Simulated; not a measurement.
# Ga2SiMn3Ho3, PBE: a self-consistent calculation at fixed positions

Program: an electronic-structure code (development build), plane waves with its own PAW datasets. The cell is strained, with displaced atoms. It was generated, and needn't be a real material.

## Input

Lengths are in Å, energies in eV and positions fractional. Keys for the starting density, mixing and convergence are left out.

```yaml
crystal:
  lattice:
    - [3.241137, 5.970762, -0.006853]
    - [-3.343514, 6.029869, 0.098029]
    - [-0.064026, 0.032135, 4.177941]
  atoms:
    - { symbol: Ga, position: [0.350312, 0.327184, 0.95565] }
    - { symbol: Ga, position: [0.671568, 0.681396, 0.952065] }
    - { symbol: Si, position: [0.032513, 0.991443, 0.501479] }
    - { symbol: Mn, position: [0.261653, 0.739793, 0.07033] }
    - { symbol: Mn, position: [0.743654, 0.973183, 0.965343] }
    - { symbol: Mn, position: [0.01155, 0.218782, 0.991475] }
    - { symbol: Ho, position: [0.567321, 0.420823, 0.511973] }
    - { symbol: Ho, position: [0.445653, 0.013423, 0.457262] }
    - { symbol: Ho, position: [0.051326, 0.528415, 0.487244] }
kpoints:
  mp_grid: { grid: [3, 3, 4], shift: [0.0, 0.5, 0.0] }
magnetization:
  spin_polarized: false
scf:
  occupations: { method: fermi_dirac }
  lower_state_search: "off"
hamiltonian:
  pseudopotentials: { kind: paw }
  xc: pbe
basis:
  ecutwfc: 420
```

## Result

- Free energy: -53847.9860 eV per cell, -5983.1096 eV per atom (its zero depends on the PAW datasets)
- Energy extrapolated to zero smearing: -53846.9621 eV per cell
- Valence electrons: 138
- k-points at the start of the run: 19
- Spin: not polarised

Electrons near each atom are the smooth valence density's integral over a sphere (radii in Å: Ga 1.40, Si 1.40, Mn 1.40, Ho 1.40). The spheres may overlap, only waves up to 11 Å⁻¹ are summed, and the values aren't ionic charges.

| Atom | Electrons |
|---|---|
| Ga 1 | 12.51 |
| Ga 2 | 12.32 |
| Si 3 | 3.30 |
| Mn 4 | 14.45 |
| Mn 5 | 14.47 |
| Mn 6 | 14.32 |
| Ho 7 | 19.12 |
| Ho 8 | 19.16 |
| Ho 9 | 19.12 |

Long-wave Fourier components of the smooth valence density, as its integral over the cell times exp(-iG·r), in electrons:

| h k l | d, Å | Re | Im |
|---|---|---|---|
| 1 1 0 | 5.999 | -12.5 | 5.98 |
| 0 1 0 | 5.813 | -8.17 | -4.11 |
| 1 0 0 | 5.729 | -14.2 | -5.12 |
| 0 0 1 | 4.176 | 5.29 | -0.25 |
| 1 1 1 | 3.452 | 7.51 | -6.12 |
| 0 1 1 | 3.449 | 21.1 | 3.33 |
| 1 2 0 | 3.444 | -10.2 | -4.29 |
| 1 0 -1 | 3.407 | 21.1 | 4.91 |
| 1 1 -1 | 3.404 | 12.4 | -1.54 |
| 2 1 0 | 3.392 | -2.28 | -4.80 |
| 1 0 1 | 3.343 | 1.68 | 3.76 |
| 0 1 -1 | 3.337 | 10.5 | 9.90 |
| 1 -1 0 | 3.291 | -4.94 | 6.55 |
| 2 2 0 | 3.000 | 16.3 | -8.57 |

This state isn't known to be the ground state.
